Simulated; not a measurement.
# BH3, r2SCAN: a self-consistent calculation at fixed positions

Program: an electronic-structure code (development build), plane waves with its own PAW datasets. The system is an isolated atom, molecule or cluster in a periodic box.

## Input

Lengths are in Å, energies in eV and positions fractional. Keys for the starting density, mixing and convergence are left out.

```yaml
crystal:
  lattice:
    - [12.645056, 0.0, 0.0]
    - [0.0, 12.748805, 0.0]
    - [0.0, 0.0, 12.810621]
  atoms:
    - { symbol: B, position: [0.490103199, 0.511604553, 0.48481108] }
    - { symbol: H, position: [0.476329658, 0.438678599, 0.436561816] }
    - { symbol: H, position: [0.55772215, 0.561321401, 0.470859615] }
    - { symbol: H, position: [0.44227785, 0.514593329, 0.563438184] }
kpoints:
  mp_grid: { grid: [1, 1, 1], shift: [0.0, 0.0, 0.0] }
magnetization:
  spin_polarized: false
scf:
  occupations: { method: fermi_dirac, width: 0.0115 }
  lower_state_search: "off"
hamiltonian:
  pseudopotentials: { kind: paw }
  xc: r2scan
basis:
  ecutwfc: 500
```

## Result

- Free energy: -203.1378 eV per cell, -50.7844 eV per atom (its zero depends on the PAW datasets)
- Energy extrapolated to zero smearing: -203.1378 eV per cell
- Valence electrons: 6
- k-points at the start of the run: 1
- Spin: not polarised

Electrons near each atom are the smooth valence density's integral over a sphere (radii in Å: B 1.15, H 0.66). The spheres may overlap, only waves up to 11 Å⁻¹ are summed, and the values aren't ionic charges.

| Atom | Electrons |
|---|---|
| B 1 | 3.35 |
| H 2 | 0.85 |
| H 3 | 0.90 |
| H 4 | 0.81 |

Long-wave Fourier components of the smooth valence density, as its integral over the cell times exp(-iG·r), in electrons:

| h k l | d, Å | Re | Im |
|---|---|---|---|
| 0 0 1 | 12.811 | -5.61 | -0.43 |
| 0 1 0 | 12.749 | -5.64 | 0.28 |
| 1 0 0 | 12.645 | -5.66 | -0.32 |
| 0 1 1 | 9.037 | 5.16 | 0.09 |
| 0 1 -1 | 9.037 | 5.40 | -0.67 |
| 1 0 1 | 8.999 | 5.45 | 0.70 |
| 1 0 -1 | 8.999 | 5.13 | -0.15 |
| 1 1 0 | 8.978 | 5.15 | 0.07 |
| 1 -1 0 | 8.978 | 5.50 | 0.57 |
| 1 1 1 | 7.352 | -4.85 | -0.34 |
| 1 1 -1 | 7.352 | -4.78 | 0.29 |
| 1 -1 1 | 7.352 | -5.42 | -0.98 |
| 1 -1 -1 | 7.352 | -4.87 | -0.09 |
| 0 0 2 | 6.405 | 4.58 | 0.77 |

This state isn't known to be the ground state.
